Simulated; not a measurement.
# F8H6K2, a composed functional: a self-consistent calculation at fixed positions

Program: an electronic-structure code (development build), plane waves with its own PAW datasets. The cell is strained, with displaced atoms. It was generated, and needn't be a real material.

## Input

Lengths are in Å, energies in eV and positions fractional. Keys for the starting density, mixing and convergence are left out.

```yaml
crystal:
  lattice:
    - [3.735866, 2.168324, 3.983983]
    - [-3.770742, 2.173935, 4.013931]
    - [-0.012579, -4.308222, 3.980355]
  atoms:
    - { symbol: F, position: [0.559348, 0.929772, 0.245677] }
    - { symbol: F, position: [0.253772, 0.574791, 0.935412] }
    - { symbol: F, position: [0.916893, 0.258931, 0.573884] }
    - { symbol: F, position: [0.424582, 0.085547, 0.747938] }
    - { symbol: F, position: [0.745718, 0.43357, 0.073301] }
    - { symbol: F, position: [0.072582, 0.745121, 0.42418] }
    - { symbol: H, position: [0.449793, 0.045318, 0.25411] }
    - { symbol: H, position: [0.246612, 0.448158, 0.038194] }
    - { symbol: H, position: [0.045421, 0.244282, 0.457909] }
    - { symbol: H, position: [0.538288, 0.956653, 0.750926] }
    - { symbol: H, position: [0.756187, 0.556217, 0.954993] }
    - { symbol: H, position: [0.949761, 0.751603, 0.559788] }
    - { symbol: F, position: [0.248447, 0.246394, 0.252337] }
    - { symbol: F, position: [0.749956, 0.759358, 0.755753] }
    - { symbol: K, position: [0.999259, 0.000978, 0.998088] }
    - { symbol: K, position: [0.513159, 0.5128, 0.502171] }
kpoints:
  mp_grid: { grid: [3, 3, 3], shift: [0.0, 0.0, 0.0] }
magnetization:
  spin_polarized: false
scf:
  occupations: { method: fermi_dirac }
  lower_state_search: "off"
hamiltonian:
  pseudopotentials: { kind: paw }
  xc: { exchange: b88, correlation: lda }
basis:
  ecutwfc: 420
```

## Result

- Free energy: -9785.8305 eV per cell, -611.6144 eV per atom (its zero depends on the PAW datasets)
- Energy extrapolated to zero smearing: -9785.8305 eV per cell
- Valence electrons: 80
- k-points at the start of the run: 14
- Spin: not polarised

Electrons near each atom are the smooth valence density's integral over a sphere (radii in Å: F 0.96, H 0.66, K 1.40). The spheres may overlap, only waves up to 11 Å⁻¹ are summed, and the values aren't ionic charges.

| Atom | Electrons |
|---|---|
| F 1 | 6.94 |
| F 2 | 6.92 |
| F 3 | 6.88 |
| F 4 | 6.88 |
| F 5 | 6.89 |
| F 6 | 6.84 |
| H 7 | 1.51 |
| H 8 | 1.40 |
| H 9 | 1.20 |
| H 10 | 1.23 |
| H 11 | 1.26 |
| H 12 | 1.05 |
| F 13 | 6.75 |
| F 14 | 6.75 |
| K 15 | 7.82 |
| K 16 | 7.83 |

Long-wave Fourier components of the smooth valence density, as its integral over the cell times exp(-iG·r), in electrons:

| h k l | d, Å | Re | Im |
|---|---|---|---|
| 0 1 0 | 5.736 | -0.24 | 0.28 |
| 1 0 0 | 5.697 | -0.58 | 0.36 |
| 0 0 1 | 5.685 | 0.44 | -0.17 |
| 0 1 1 | 4.410 | -2.06 | 0.46 |
| 1 1 0 | 4.410 | -3.24 | -1.00 |
| 1 0 1 | 4.383 | -4.14 | -0.48 |
| 1 1 1 | 3.993 | -0.93 | 1.18 |
| 1 -1 0 | 3.753 | 5.50 | -0.85 |
| 0 1 -1 | 3.746 | 5.51 | 0.10 |
| 1 0 -1 | 3.741 | 6.56 | -0.64 |
| 1 -1 -1 | 3.136 | 1.25 | -0.36 |
| 1 1 -1 | 3.132 | 1.03 | 0.63 |
| 1 -1 1 | 3.129 | 0.76 | 1.28 |
| 0 2 0 | 2.868 | 1.65 | -1.18 |

This state isn't known to be the ground state.
